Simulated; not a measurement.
# Fe2SnTi, LDA: a self-consistent calculation at fixed positions

Program: an electronic-structure code (development build), plane waves with its own PAW datasets. The cell is a crystal's, with a point defect. It was generated, and needn't be a real material.

## Input

Lengths are in Å, energies in eV and positions fractional. Keys for the starting density, mixing and convergence are left out.

```yaml
crystal:
  lattice:
    - [-0.044679, 3.081302, 3.010863]
    - [3.144014, -0.034063, 3.000247]
    - [3.180907, 3.107579, -0.070956]
  atoms:
    - { symbol: Fe, position: [0.252211, 0.196736, 0.26222] }
    - { symbol: Sn, position: [0.737629, 0.756944, 0.718933] }
    - { symbol: Fe, position: [0.997564, 0.996218, 0.9926] }
    - { symbol: Ti, position: [0.483576, 0.512077, 0.513633] }
kpoints:
  mp_grid: { grid: [5, 5, 5], shift: [0.5, 0.0, 0.5] }
magnetization:
  spin_polarized: false
scf:
  occupations: { method: fermi_dirac, width: 0.0143 }
  lower_state_search: "off"
hamiltonian:
  pseudopotentials: { kind: paw }
  xc: lda
basis:
  ecutwfc: 420
```

## Result

- Free energy: -17168.6589 eV per cell, -4292.1647 eV per atom (its zero depends on the PAW datasets)
- Energy extrapolated to zero smearing: -17168.6557 eV per cell
- Valence electrons: 58
- k-points at the start of the run: 63
- Spin: not polarised

Electrons near each atom are the smooth valence density's integral over a sphere (radii in Å: Fe 1.40, Sn 1.40, Ti 1.40). The spheres may overlap, only waves up to 11 Å⁻¹ are summed, and the values aren't ionic charges.

| Atom | Electrons |
|---|---|
| Fe 1 | 15.69 |
| Sn 2 | 12.63 |
| Fe 3 | 15.70 |
| Ti 4 | 11.12 |

Long-wave Fourier components of the smooth valence density, as the integral over the cell of the density times exp(-iG·r), in electrons:

| h k l | d, Å | Re | Im |
|---|---|---|---|
| 0 0 1 | 3.644 | 1.46 | -1.99 |
| 1 0 0 | 3.602 | 3.39 | -3.89 |
| 0 1 0 | 3.587 | 8.84 | -1.53 |
| 1 1 1 | 3.534 | 3.32 | 4.66 |
| 0 1 1 | 3.184 | -0.56 | -4.78 |
| 1 0 1 | 3.111 | -0.56 | -0.35 |
| 1 1 0 | 3.040 | -0.29 | -3.32 |
| 1 -1 0 | 2.228 | 29.2 | -1.54 |
| 1 0 -1 | 2.228 | 29.8 | 0.63 |
| 1 1 2 | 2.222 | 29.1 | 4.41 |
| 0 1 -1 | 2.196 | 28.5 | 2.10 |
| 1 2 1 | 2.170 | 27.4 | 6.27 |
| 2 1 1 | 2.153 | 28.4 | 4.91 |
| 0 1 2 | 1.924 | 3.72 | 5.34 |

This state isn't known to be the ground state. Spin polarisation was switched off, and a magnetic state may lie much lower.
